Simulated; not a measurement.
# Ta2O7SrLi2, r2SCAN: a self-consistent calculation at fixed positions

Program: an electronic-structure code (development build), plane waves with its own PAW datasets. The cell is disordered. It was generated, and needn't be a real material.

## Input

Lengths are in Å, energies in eV and positions fractional. Keys for the starting density, mixing and convergence are left out.

```yaml
crystal:
  lattice:
    - [5.69236, 0.419194, -0.599966]
    - [-0.228976, 4.7592, 3.262807]
    - [0.141142, -0.840891, 4.654837]
  atoms:
    - { symbol: Ta, position: [0.820013, 0.042217, 0.833483] }
    - { symbol: Ta, position: [0.931468, 0.493465, 0.961178] }
    - { symbol: O, position: [0.193795, 0.365029, 0.684754] }
    - { symbol: O, position: [0.581651, 0.370491, 0.777884] }
    - { symbol: O, position: [0.425051, 0.995751, 0.723552] }
    - { symbol: O, position: [0.377228, 0.584385, 0.71833] }
    - { symbol: O, position: [0.332142, 0.877261, 0.452622] }
    - { symbol: O, position: [0.083192, 0.595782, 0.360536] }
    - { symbol: Sr, position: [0.487834, 0.611639, 0.215452] }
    - { symbol: O, position: [0.208086, 0.026685, 0.083768] }
    - { symbol: Li, position: [0.978149, 0.900755, 0.424217] }
    - { symbol: Li, position: [0.601752, 0.118159, 0.270519] }
kpoints:
  mp_grid: { grid: [3, 4, 4], shift: [0.5, 0.0, 0.0] }
magnetization:
  spin_polarized: false
scf:
  occupations: { method: fermi_dirac, width: 0.0356 }
  lower_state_search: "off"
hamiltonian:
  pseudopotentials: { kind: paw }
  xc: r2scan
basis:
  ecutwfc: 500
```

## Result

- Free energy: -27813.3950 eV per cell, -2317.7829 eV per atom (its zero depends on the PAW datasets)
- Energy extrapolated to zero smearing: -27813.3802 eV per cell
- Valence electrons: 84
- k-points at the start of the run: 26
- Spin: not polarised

Electrons near each atom are the smooth valence density's integral over a sphere (radii in Å: Ta 1.40, O 0.95, Sr 1.40, Li 1.40). The spheres may overlap, only waves up to 11 Å⁻¹ are summed, and the values aren't ionic charges.

| Atom | Electrons |
|---|---|
| Ta 1 | 11.01 |
| Ta 2 | 10.91 |
| O 3 | 5.48 |
| O 4 | 5.62 |
| O 5 | 5.50 |
| O 6 | 5.60 |
| O 7 | 5.54 |
| O 8 | 5.57 |
| Sr 9 | 8.24 |
| O 10 | 5.50 |
| Li 11 | 3.50 |
| Li 12 | 3.18 |

Long-wave Fourier components of the smooth valence density, as the integral over the cell of the density times exp(-iG·r), in electrons:

| h k l | d, Å | Re | Im |
|---|---|---|---|
| 1 0 0 | 5.718 | -1.54 | -6.45 |
| 0 1 0 | 5.272 | -3.69 | 2.39 |
| 0 0 1 | 4.307 | 5.68 | 12.2 |
| 0 1 1 | 4.301 | 9.91 | -5.64 |
| 1 -1 0 | 3.882 | -9.31 | 3.75 |
| 1 1 0 | 3.869 | 4.16 | -0.62 |
| 1 -1 -1 | 3.577 | 9.24 | -3.70 |
| 1 0 -1 | 3.576 | 10.5 | 13.7 |
| 1 0 1 | 3.319 | 2.05 | 7.20 |
| 1 1 1 | 3.312 | -7.97 | -5.67 |
| 2 0 0 | 2.859 | 4.53 | 8.17 |
| 0 1 -1 | 2.821 | -10.9 | -5.54 |
| 0 2 1 | 2.815 | -0.51 | 0.74 |
| 0 2 0 | 2.636 | 21.6 | -2.86 |

This state isn't known to be the ground state.
